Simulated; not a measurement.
# Na6Br7, PBE: a self-consistent calculation at fixed positions

Program: an electronic-structure code (development build), plane waves with its own PAW datasets. The system is an isolated atom, molecule or cluster in a periodic box.

## Input

Lengths are in Å, energies in eV and positions fractional. Keys for the starting density, mixing and convergence are left out.

```yaml
crystal:
  lattice:
    - [18.049908, 0.0, 0.0]
    - [0.0, 18.049908, 0.0]
    - [0.0, 0.0, 18.049908]
  atoms:
    - { symbol: Na, position: [0.386685665, 0.433568194, 0.597371287] }
    - { symbol: Na, position: [0.386682954, 0.434181167, 0.401508377] }
    - { symbol: Br, position: [0.273069076, 0.500003951, 0.499326232] }
    - { symbol: Br, position: [0.386080672, 0.30262082, 0.499326232] }
    - { symbol: Br, position: [0.386080672, 0.697387082, 0.499326232] }
    - { symbol: Na, position: [0.613613874, 0.433565329, 0.401951028] }
    - { symbol: Br, position: [0.5, 0.5, 0.5] }
    - { symbol: Br, position: [0.726930905, 0.500003951, 0.499326232] }
    - { symbol: Br, position: [0.613016134, 0.302616869, 0.5] }
    - { symbol: Na, position: [0.613616586, 0.434180079, 0.597813937] }
    - { symbol: Na, position: [0.499395006, 0.63094846, 0.401954945] }
    - { symbol: Br, position: [0.613016134, 0.697383131, 0.5] }
    - { symbol: Na, position: [0.499397718, 0.631559263, 0.597817854] }
kpoints:
  mp_grid: { grid: [1, 1, 1], shift: [0.0, 0.0, 0.0] }
magnetization:
  spin_polarized: false
scf:
  occupations: { method: fermi_dirac }
  lower_state_search: "off"
hamiltonian:
  pseudopotentials: { kind: paw }
  xc: pbe
total_charge: -1
basis:
  ecutwfc: 420
```

## Result

- Free energy: -28416.3411 eV per cell, -2185.8724 eV per atom (its zero depends on the PAW datasets)
- Energy extrapolated to zero smearing: -28416.3353 eV per cell
- Valence electrons: 104
- k-points at the start of the run: 1
- Spin: not polarised

Electrons near each atom are the smooth valence density's integral over a sphere (radii in Å: Na 1.40, Br 1.40). The spheres may overlap, only waves up to 11 Å⁻¹ are summed, and the values aren't ionic charges.

| Atom | Electrons |
|---|---|
| Na 1 | 8.17 |
| Na 2 | 8.17 |
| Br 3 | 6.03 |
| Br 4 | 6.04 |
| Br 5 | 6.04 |
| Na 6 | 8.17 |
| Br 7 | 6.11 |
| Br 8 | 6.04 |
| Br 9 | 6.04 |
| Na 10 | 8.17 |
| Na 11 | 8.17 |
| Br 12 | 6.03 |
| Na 13 | 8.17 |

Long-wave Fourier components of the smooth valence density, as its integral over the cell times exp(-iG·r), in electrons:

| h k l | d, Å | Re | Im |
|---|---|---|---|
| 0 0 1 | 18.050 | -93.1 | -0.20 |
| 0 1 0 | 18.050 | -73.7 | -1.25 |
| 1 0 0 | 18.050 | -74.0 | -0.10 |
| 0 1 1 | 12.763 | 65.1 | 1.18 |
| 0 1 -1 | 12.763 | 65.1 | 0.87 |
| 1 0 1 | 12.763 | 65.2 | 0.20 |
| 1 0 -1 | 12.763 | 65.4 | -0.01 |
| 1 1 0 | 12.763 | 50.5 | -2.05 |
| 1 -1 0 | 12.763 | 50.4 | 2.14 |
| 1 1 1 | 10.421 | -43.7 | 1.58 |
| 1 1 -1 | 10.421 | -43.8 | 1.77 |
| 1 -1 1 | 10.421 | -43.6 | -1.82 |
| 1 -1 -1 | 10.421 | -43.7 | -1.68 |
| 0 0 2 | 9.025 | 64.6 | 0.29 |

This state isn't known to be the ground state.
